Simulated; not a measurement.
# Se4Cs2Pd3, r2SCAN: a self-consistent calculation at fixed positions

Program: an electronic-structure code (development build), plane waves with its own PAW datasets. The cell is a known structure type with other elements put in, at an estimated volume. It was generated, and needn't be a real material.

## Input

Lengths are in Å, energies in eV and positions fractional. Keys for the starting density, mixing and convergence are left out.

```yaml
crystal:
  lattice:
    - [3.233312, 0.0, 5.471594]
    - [3.234601, -7.226949, 0.0]
    - [3.23589, 0.0, -5.471594]
  atoms:
    - { symbol: Se, position: [0.557, 0.214, 0.22] }
    - { symbol: Se, position: [0.229, 0.214, 0.566] }
    - { symbol: Se, position: [0.443, 0.786, 0.78] }
    - { symbol: Se, position: [0.771, 0.786, 0.434] }
    - { symbol: Cs, position: [0.163, 0.674, 0.163] }
    - { symbol: Cs, position: [0.837, 0.326, 0.837] }
    - { symbol: Pd, position: [0.5, 0.0, 0.5] }
    - { symbol: Pd, position: [0.0, 0.0, 0.5] }
    - { symbol: Pd, position: [0.5, 0.0, 0.0] }
kpoints:
  mp_grid: { grid: [4, 3, 4], shift: [0.0, 0.0, 0.0] }
magnetization:
  spin_polarized: false
scf:
  occupations: { method: gaussian, width: 0.0436 }
  lower_state_search: "off"
hamiltonian:
  pseudopotentials: { kind: paw }
  xc: r2scan
basis:
  ecutwfc: 500
```

## Result

- Free energy: -54249.1168 eV per cell, -6027.6796 eV per atom (its zero depends on the PAW datasets)
- Energy extrapolated to zero smearing: -54249.1168 eV per cell
- Valence electrons: 136
- k-points at the start of the run: 26
- Spin: not polarised

Electrons near each atom are the smooth valence density's integral over a sphere (radii in Å: Se 1.40, Cs 1.40, Pd 1.40). The spheres may overlap, only waves up to 11 Å⁻¹ are summed, and the values aren't ionic charges.

| Atom | Electrons |
|---|---|
| Se 1 | 15.28 |
| Se 2 | 15.28 |
| Se 3 | 15.28 |
| Se 4 | 15.28 |
| Cs 5 | 6.70 |
| Cs 6 | 6.70 |
| Pd 7 | 17.54 |
| Pd 8 | 17.52 |
| Pd 9 | 17.60 |

Long-wave Fourier components of the smooth valence density, as its integral over the cell times exp(-iG·r), in electrons:

| h k l | d, Å | Re | Im |
|---|---|---|---|
| 0 1 0 | 7.227 | 56.5 | 0.00 |
| 1 0 -1 | 5.472 | -32.7 | 0.00 |
| 0 1 1 | 5.197 | -29.5 | 0.00 |
| 0 0 1 | 5.197 | -29.5 | 0.00 |
| 1 0 0 | 5.196 | -31.6 | 0.00 |
| 1 1 0 | 5.196 | -31.6 | 0.00 |
| 1 1 -1 | 4.362 | -25.1 | 0.00 |
| 1 -1 -1 | 4.362 | -25.1 | 0.00 |
| 0 2 1 | 3.644 | -11.6 | 0.00 |
| 0 1 -1 | 3.644 | -11.6 | 0.00 |
| 1 2 0 | 3.643 | -10.6 | 0.00 |
| 1 -1 0 | 3.643 | -10.6 | 0.00 |
| 0 2 0 | 3.614 | -8.75 | 0.00 |
| 1 1 1 | 3.235 | 40.0 | 0.00 |

This state isn't known to be the ground state.
